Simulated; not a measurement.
# Si2ThOs2, r2SCAN: a self-consistent calculation at fixed positions

Program: an electronic-structure code (development build), plane waves with its own PAW datasets. The cell is strained, with displaced atoms. It was generated, and needn't be a real material.

## Input

Lengths are in Å, energies in eV and positions fractional. Keys for the starting density, mixing and convergence are left out.

```yaml
crystal:
  lattice:
    - [-0.027172, 4.127913, 0.079453]
    - [4.247429, -0.027172, 0.087572]
    - [2.007606, 1.957353, -4.91099]
  atoms:
    - { symbol: Si, position: [0.393278, 0.347496, 0.252634] }
    - { symbol: Si, position: [0.619211, 0.628914, 0.72205] }
    - { symbol: Th, position: [0.982405, 0.95719, 0.022063] }
    - { symbol: Os, position: [0.780291, 0.268493, 0.480173] }
    - { symbol: Os, position: [0.221005, 0.737045, 0.507779] }
kpoints:
  mp_grid: { grid: [5, 5, 4], shift: [0.0, 0.0, 0.0] }
magnetization:
  spin_polarized: false
scf:
  occupations: { method: fermi_dirac }
  lower_state_search: "off"
hamiltonian:
  pseudopotentials: { kind: paw }
  xc: r2scan
basis:
  ecutwfc: 500
```

## Result

- Free energy: -37321.5351 eV per cell, -7464.3070 eV per atom (its zero depends on the PAW datasets)
- Energy extrapolated to zero smearing: -37321.4973 eV per cell
- Valence electrons: 52
- k-points at the start of the run: 51
- Spin: not polarised

Electrons near each atom are the smooth valence density's integral over a sphere (radii in Å: Si 1.40, Th 1.40, Os 1.40). The spheres may overlap, only waves up to 11 Å⁻¹ are summed, and the values aren't ionic charges.

| Atom | Electrons |
|---|---|
| Si 1 | 4.06 |
| Si 2 | 4.14 |
| Th 3 | 8.53 |
| Os 4 | 15.24 |
| Os 5 | 15.23 |

Long-wave Fourier components of the smooth valence density, as its integral over the cell times exp(-iG·r), in electrons:

| h k l | d, Å | Re | Im |
|---|---|---|---|
| 0 0 1 | 4.989 | -18.7 | -2.09 |
| 0 1 0 | 3.965 | 1.02 | 1.48 |
| 1 0 0 | 3.865 | 7.15 | 0.75 |
| 0 1 1 | 3.849 | 3.37 | 0.36 |
| 1 0 1 | 3.762 | 1.35 | -0.32 |
| 1 -1 0 | 2.979 | -12.4 | -1.13 |
| 1 1 1 | 2.938 | -12.0 | 0.84 |
| 0 1 -1 | 2.672 | 6.88 | 0.97 |
| 1 0 -1 | 2.639 | -0.55 | 0.76 |
| 1 1 0 | 2.596 | 17.2 | 0.64 |
| 0 1 2 | 2.567 | 4.67 | 0.27 |
| 1 -1 1 | 2.560 | 17.2 | 0.08 |
| 1 -1 -1 | 2.556 | 17.5 | -0.41 |
| 1 0 2 | 2.542 | 3.66 | -0.28 |

This state isn't known to be the ground state.
